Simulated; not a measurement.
# Cs2SnKF6, r2SCAN: a self-consistent calculation at fixed positions

Program: an electronic-structure code (development build), plane waves with its own PAW datasets. The cell is a known structure type with other elements put in, then strained and with its atoms displaced. It was generated, and needn't be a real material.

## Input

Lengths are in Å, energies in eV and positions fractional. Keys for the starting density, mixing and convergence are left out.

```yaml
crystal:
  lattice:
    - [-0.080502, 4.717202, 4.579408]
    - [4.528493, -0.075799, 4.574705]
    - [4.451514, 4.635521, 0.001179]
  atoms:
    - { symbol: Cs, position: [0.251096, 0.247743, 0.270763] }
    - { symbol: Cs, position: [0.74729, 0.737923, 0.788582] }
    - { symbol: Sn, position: [0.006836, 0.982228, 0.038227] }
    - { symbol: K, position: [0.566104, 0.534045, 0.474934] }
    - { symbol: F, position: [0.795912, 0.20101, 0.25028] }
    - { symbol: F, position: [0.173762, 0.789421, 0.1878] }
    - { symbol: F, position: [0.201606, 0.814785, 0.795972] }
    - { symbol: F, position: [0.760588, 0.253362, 0.781813] }
    - { symbol: F, position: [0.268774, 0.153597, 0.766043] }
    - { symbol: F, position: [0.803733, 0.772512, 0.255445] }
kpoints:
  mp_grid: { grid: [4, 4, 4], shift: [0.5, 0.5, 0.5] }
magnetization:
  spin_polarized: false
scf:
  occupations: { method: fermi_dirac }
  lower_state_search: "off"
hamiltonian:
  pseudopotentials: { kind: paw }
  xc: r2scan
basis:
  ecutwfc: 500
```

## Result

- Free energy: -23814.6880 eV per cell, -2381.4688 eV per atom (its zero depends on the PAW datasets)
- Energy extrapolated to zero smearing: -23814.6444 eV per cell
- Valence electrons: 83
- k-points at the start of the run: 32
- Spin: not polarised

Electrons near each atom are the smooth valence density's integral over a sphere (radii in Å: Cs 1.40, Sn 1.40, K 1.40, F 0.96). The spheres may overlap, only waves up to 11 Å⁻¹ are summed, and the values aren't ionic charges.

| Atom | Electrons |
|---|---|
| Cs 1 | 6.69 |
| Cs 2 | 6.69 |
| Sn 3 | 14.88 |
| K 4 | 7.97 |
| F 5 | 6.78 |
| F 6 | 7.21 |
| F 7 | 6.83 |
| F 8 | 6.70 |
| F 9 | 6.75 |
| F 10 | 6.85 |

Long-wave Fourier components of the smooth valence density, as its integral over the cell times exp(-iG·r), in electrons:

| h k l | d, Å | Re | Im |
|---|---|---|---|
| 1 0 0 | 5.380 | 13.2 | 2.98 |
| 0 1 0 | 5.373 | 14.6 | 3.14 |
| 1 1 1 | 5.258 | 18.5 | 1.55 |
| 0 0 1 | 5.256 | 10.6 | -3.57 |
| 1 0 1 | 4.712 | 20.6 | -11.4 |
| 1 1 0 | 4.577 | 19.3 | -3.46 |
| 0 1 1 | 4.528 | 20.0 | 3.43 |
| 1 -1 0 | 3.322 | 11.8 | -11.8 |
| 2 1 1 | 3.285 | 12.8 | -9.33 |
| 0 1 -1 | 3.281 | 10.8 | 2.87 |
| 1 0 -1 | 3.220 | 9.50 | 1.57 |
| 1 2 1 | 3.218 | 13.1 | -3.26 |
| 1 1 2 | 3.211 | 11.5 | -7.19 |
| 2 0 1 | 2.852 | 2.69 | -4.91 |

This state isn't known to be the ground state.
